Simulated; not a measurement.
# Zn2P2S6, a composed functional: a self-consistent calculation at fixed positions

Program: an electronic-structure code (development build), plane waves with its own PAW datasets. The cell is a known structure type with other elements put in, then strained and with its atoms displaced. It was generated, and needn't be a real material.

## Input

Lengths are in Å, energies in eV and positions fractional. Keys for the starting density, mixing and convergence are left out.

```yaml
crystal:
  lattice:
    - [3.076773, 5.326044, 0.023542]
    - [-3.069027, 5.321572, -0.093139]
    - [-2.949816, 1.730421, 6.342309]
  atoms:
    - { symbol: Zn, position: [0.315081, 0.3314, 0.992223] }
    - { symbol: Zn, position: [0.717181, 0.636594, 0.995513] }
    - { symbol: P, position: [0.040565, 0.864247, 0.158275] }
    - { symbol: P, position: [0.964576, 0.093765, 0.84989] }
    - { symbol: S, position: [0.768527, 0.116736, 0.255969] }
    - { symbol: S, position: [0.068958, 0.525018, 0.256069] }
    - { symbol: S, position: [0.389502, 0.839193, 0.29105] }
    - { symbol: S, position: [0.23373, 0.854213, 0.753647] }
    - { symbol: S, position: [0.951086, 0.486103, 0.744327] }
    - { symbol: S, position: [0.618518, 0.139656, 0.744345] }
kpoints:
  mp_grid: { grid: [2, 2, 2], shift: [0, 0, 0] }
magnetization:
  spin_polarized: false
scf:
  occupations: { method: fermi_dirac }
hamiltonian:
  pseudopotentials: { kind: paw }
  xc:
    exchange: pbe
    correlation: pbe
    exx: [{ coeff: 0.362, omega: 0.532 }, { coeff: 0.053 }]
basis:
  ecutwfc: 420
```

## Result

The hybrid ran on the mesh above. Its free energy and density were then corrected to a 4×4×3 mesh, by adding the change that a PBE run showed between the two meshes.

- Free energy: -13569.3503 eV per cell, -1356.9350 eV per atom (its zero depends on the PAW datasets)
- Valence electrons: 70
- k-points at the start of the run: 8
- Spin: not polarised

Electrons near each atom are the smooth valence density's integral over a sphere (radii in Å: Zn 1.40, P 1.39, S 1.32). The spheres may overlap, only waves up to 11 Å⁻¹ are summed, and the values aren't ionic charges.

| Atom | Electrons |
|---|---|
| Zn 1 | 10.97 |
| Zn 2 | 10.92 |
| P 3 | 5.97 |
| P 4 | 5.63 |
| S 5 | 5.46 |
| S 6 | 5.71 |
| S 7 | 5.20 |
| S 8 | 5.53 |
| S 9 | 5.34 |
| S 10 | 5.35 |

Long-wave Fourier components of the smooth valence density, as its integral over the cell times exp(-iG·r), in electrons:

| h k l | d, Å | Re | Im |
|---|---|---|---|
| 0 0 1 | 6.408 | 24.1 | 0.77 |
| 1 0 0 | 5.167 | 2.87 | 0.14 |
| 1 1 0 | 5.148 | -6.32 | 2.13 |
| 0 1 1 | 5.073 | -3.85 | -1.71 |
| 0 1 0 | 4.732 | -4.33 | 0.68 |
| 1 1 1 | 4.631 | -6.20 | 0.47 |
| 1 0 -1 | 4.607 | -0.82 | 1.09 |
| 1 0 1 | 3.615 | -3.19 | 0.67 |
| 1 1 -1 | 3.591 | -10.9 | 1.40 |
| 0 1 2 | 3.497 | -11.5 | -1.32 |
| 0 0 2 | 3.204 | -0.85 | 2.99 |
| 0 1 -1 | 3.176 | -11.7 | -1.05 |
| 1 1 2 | 3.098 | -8.90 | -1.55 |
| 1 0 -2 | 3.079 | -8.69 | 1.79 |

This state isn't known to be the ground state.
